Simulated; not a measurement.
# BiAgCs2Br6, a composed functional: a self-consistent calculation at fixed positions

Program: an electronic-structure code (development build), plane waves with its own PAW datasets. The cell matches entry 4131244 of the Crystallography Open Database, at 1.032 times its volume per atom.

## Input

Lengths are in Å, energies in eV and positions fractional. Keys for the starting density, mixing and convergence are left out.

```yaml
crystal:
  lattice:
    - [0.0, 5.675095, 5.675095]
    - [5.675095, 0.0, 5.675095]
    - [5.675095, 5.675095, 0.0]
  atoms:
    - { symbol: Bi, position: [0.0, 0.0, 0.0] }
    - { symbol: Ag, position: [0.5, 0.5, 0.5] }
    - { symbol: Cs, position: [0.25, 0.25, 0.25] }
    - { symbol: Cs, position: [0.75, 0.75, 0.75] }
    - { symbol: Br, position: [0.25055, 0.74945, 0.25055] }
    - { symbol: Br, position: [0.25055, 0.74945, 0.74945] }
    - { symbol: Br, position: [0.74945, 0.25055, 0.74945] }
    - { symbol: Br, position: [0.74945, 0.25055, 0.25055] }
    - { symbol: Br, position: [0.25055, 0.25055, 0.74945] }
    - { symbol: Br, position: [0.74945, 0.74945, 0.25055] }
kpoints:
  mp_grid: { grid: [2, 2, 2], shift: [0, 0, 0] }
magnetization:
  spin_polarized: false
scf:
  occupations: { method: methfessel_paxton, width: 0.2495 }
hamiltonian:
  pseudopotentials: { kind: paw }
  xc:
    exchange: pbe
    correlation: pbe
    exx: { coeff: 0.387, omega: 0.287 }
basis:
  ecutwfc: 420
```

## Result

The hybrid ran on the mesh above. Its free energy and density were then corrected to a 3×3×3 mesh, by adding the change that a PBE run showed between the two meshes.

- Free energy: -48083.2743 eV per cell, -4808.3274 eV per atom (its zero depends on the PAW datasets)
- Valence electrons: 94
- k-points at the start of the run: 3
- Spin: not polarised

Electrons near each atom are the smooth valence density's integral over a sphere (radii in Å: Bi 1.40, Ag 1.40, Cs 1.40, Br 1.40). The spheres may overlap, only waves up to 11 Å⁻¹ are summed, and the values aren't ionic charges.

| Atom | Electrons |
|---|---|
| Bi 1 | 12.53 |
| Ag 2 | 17.89 |
| Cs 3 | 6.67 |
| Cs 4 | 6.67 |
| Br 5 | 6.11 |
| Br 6 | 6.11 |
| Br 7 | 6.11 |
| Br 8 | 6.11 |
| Br 9 | 6.11 |
| Br 10 | 6.11 |

Long-wave Fourier components of the smooth valence density, as its integral over the cell times exp(-iG·r), in electrons:

| h k l | d, Å | Re | Im |
|---|---|---|---|
| 0 0 1 | 6.553 | -4.75 | 0.00 |
| 0 1 0 | 6.553 | -4.75 | 0.00 |
| 1 0 0 | 6.553 | -4.75 | 0.00 |
| 1 1 1 | 6.553 | -4.75 | 0.00 |
| 0 1 1 | 5.675 | 27.1 | 0.00 |
| 1 0 1 | 5.675 | 27.1 | 0.00 |
| 1 1 0 | 5.675 | 27.1 | 0.00 |
| 0 1 -1 | 4.013 | 25.4 | 0.00 |
| 1 0 -1 | 4.013 | 25.4 | 0.00 |
| 1 1 2 | 4.013 | 25.4 | 0.00 |
| 1 2 1 | 4.013 | 25.4 | 0.00 |
| 1 -1 0 | 4.013 | 25.4 | 0.00 |
| 2 1 1 | 4.013 | 25.4 | 0.00 |
| 1 1 -1 | 3.422 | -4.94 | 0.00 |

This state isn't known to be the ground state.
